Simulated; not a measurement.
# CoSe2, PBE: a self-consistent calculation at fixed positions

Program: an electronic-structure code (development build), plane waves with its own PAW datasets. The cell is a known structure type with other elements put in, at an estimated volume. It was generated, and needn't be a real material.

## Input

Lengths are in Å, energies in eV and positions fractional. Keys for the starting density, mixing and convergence are left out.

```yaml
crystal:
  lattice:
    - [1.687369, 2.922608, 0.0]
    - [-1.687369, 2.922608, 0.0]
    - [0.0, 0.0, 5.667173]
  atoms:
    - { symbol: Co, position: [0.0, 0.0, 0.0] }
    - { symbol: Se, position: [0.33333, 0.33334, 0.25] }
    - { symbol: Se, position: [0.66667, 0.66666, 0.75] }
kpoints:
  mp_grid: { grid: [6, 6, 3], shift: [0.0, 0.0, 0.5] }
magnetization:
  spin_polarized: false
scf:
  occupations: { method: methfessel_paxton, width: 0.0112 }
  lower_state_search: "off"
hamiltonian:
  pseudopotentials: { kind: paw }
  xc: pbe
basis:
  ecutwfc: 420
```

## Result

- Free energy: -16065.0322 eV per cell, -5355.0107 eV per atom (its zero depends on the PAW datasets)
- Energy extrapolated to zero smearing: -16065.0322 eV per cell
- Valence electrons: 49
- k-points at the start of the run: 17
- Spin: not polarised

Electrons near each atom are the smooth valence density's integral over a sphere (radii in Å: Co 1.39, Se 1.40). The spheres may overlap, only waves up to 11 Å⁻¹ are summed, and the values aren't ionic charges.

| Atom | Electrons |
|---|---|
| Co 1 | 17.01 |
| Se 2 | 15.01 |
| Se 3 | 15.01 |

Long-wave Fourier components of the smooth valence density, as the integral over the cell of the density times exp(-iG·r), in electrons:

| h k l | d, Å | Re | Im |
|---|---|---|---|
| 0 0 1 | 5.667 | 15.5 | 0.00 |
| 0 1 0 | 2.923 | 1.77 | 0.00 |
| 1 1 0 | 2.923 | 1.77 | 0.00 |
| 1 0 0 | 2.923 | 1.77 | 0.00 |
| 0 0 2 | 2.834 | -8.59 | 0.00 |
| 0 1 1 | 2.598 | -5.38 | 0.00 |
| 0 1 -1 | 2.598 | 28.5 | 0.00 |
| 1 0 1 | 2.598 | -5.38 | 0.00 |
| 1 0 -1 | 2.598 | 28.5 | 0.00 |
| 1 1 1 | 2.598 | 28.5 | 0.00 |
| 1 1 -1 | 2.598 | -5.38 | 0.00 |
| 0 1 2 | 2.034 | 17.6 | 0.00 |
| 0 1 -2 | 2.034 | 17.5 | 0.00 |
| 1 0 2 | 2.034 | 17.6 | 0.00 |

This state isn't known to be the ground state. Spin polarisation was switched off, and a magnetic state may lie much lower.
